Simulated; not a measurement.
# Si2La, r2SCAN: a self-consistent calculation at fixed positions

Program: an electronic-structure code (development build), plane waves with its own PAW datasets. The cell is a known structure type with other elements put in, at an estimated volume. It was generated, and needn't be a real material.

## Input

Lengths are in Å, energies in eV and positions fractional. Keys for the starting density, mixing and convergence are left out.

```yaml
crystal:
  lattice:
    - [0.0, 3.205286, 3.205286]
    - [3.205286, 0.0, 3.205286]
    - [3.205286, 3.205286, 0.0]
  atoms:
    - { symbol: Si, position: [0.25, 0.25, 0.25] }
    - { symbol: Si, position: [0.75, 0.75, 0.75] }
    - { symbol: La, position: [0.0, 0.0, 0.0] }
kpoints:
  mp_grid: { grid: [5, 5, 5], shift: [0.0, 0.0, 0.0] }
magnetization:
  spin_polarized: false
scf:
  occupations: { method: gaussian, width: 0.2466 }
  lower_state_search: "off"
hamiltonian:
  pseudopotentials: { kind: paw }
  xc: r2scan
basis:
  ecutwfc: 500
```

## Result

- Free energy: -7541.2119 eV per cell, -2513.7373 eV per atom (its zero depends on the PAW datasets)
- Energy extrapolated to zero smearing: -7541.1742 eV per cell
- Valence electrons: 19
- k-points at the start of the run: 10
- Spin: not polarised

Electrons near each atom are the smooth valence density's integral over a sphere (radii in Å: Si 1.40, La 1.40). The spheres may overlap, only waves up to 11 Å⁻¹ are summed, and the values aren't ionic charges.

| Atom | Electrons |
|---|---|
| Si 1 | 3.26 |
| Si 2 | 3.26 |
| La 3 | 8.61 |

Long-wave Fourier components of the smooth valence density, as its integral over the cell times exp(-iG·r), in electrons:

| h k l | d, Å | Re | Im |
|---|---|---|---|
| 0 0 1 | 3.701 | 5.45 | 0.00 |
| 0 1 0 | 3.701 | 5.45 | 0.00 |
| 1 0 0 | 3.701 | 5.45 | 0.00 |
| 1 1 1 | 3.701 | 5.45 | 0.00 |
| 0 1 1 | 3.205 | 1.98 | 0.00 |
| 1 0 1 | 3.205 | 1.98 | 0.00 |
| 1 1 0 | 3.205 | 1.98 | 0.00 |
| 0 1 -1 | 2.267 | 2.61 | 0.00 |
| 1 0 -1 | 2.267 | 2.61 | 0.00 |
| 1 1 2 | 2.267 | 2.61 | 0.00 |
| 1 2 1 | 2.267 | 2.61 | 0.00 |
| 1 -1 0 | 2.267 | 2.61 | 0.00 |
| 2 1 1 | 2.267 | 2.61 | 0.00 |
| 0 1 2 | 1.933 | 1.16 | 0.00 |

This state isn't known to be the ground state.
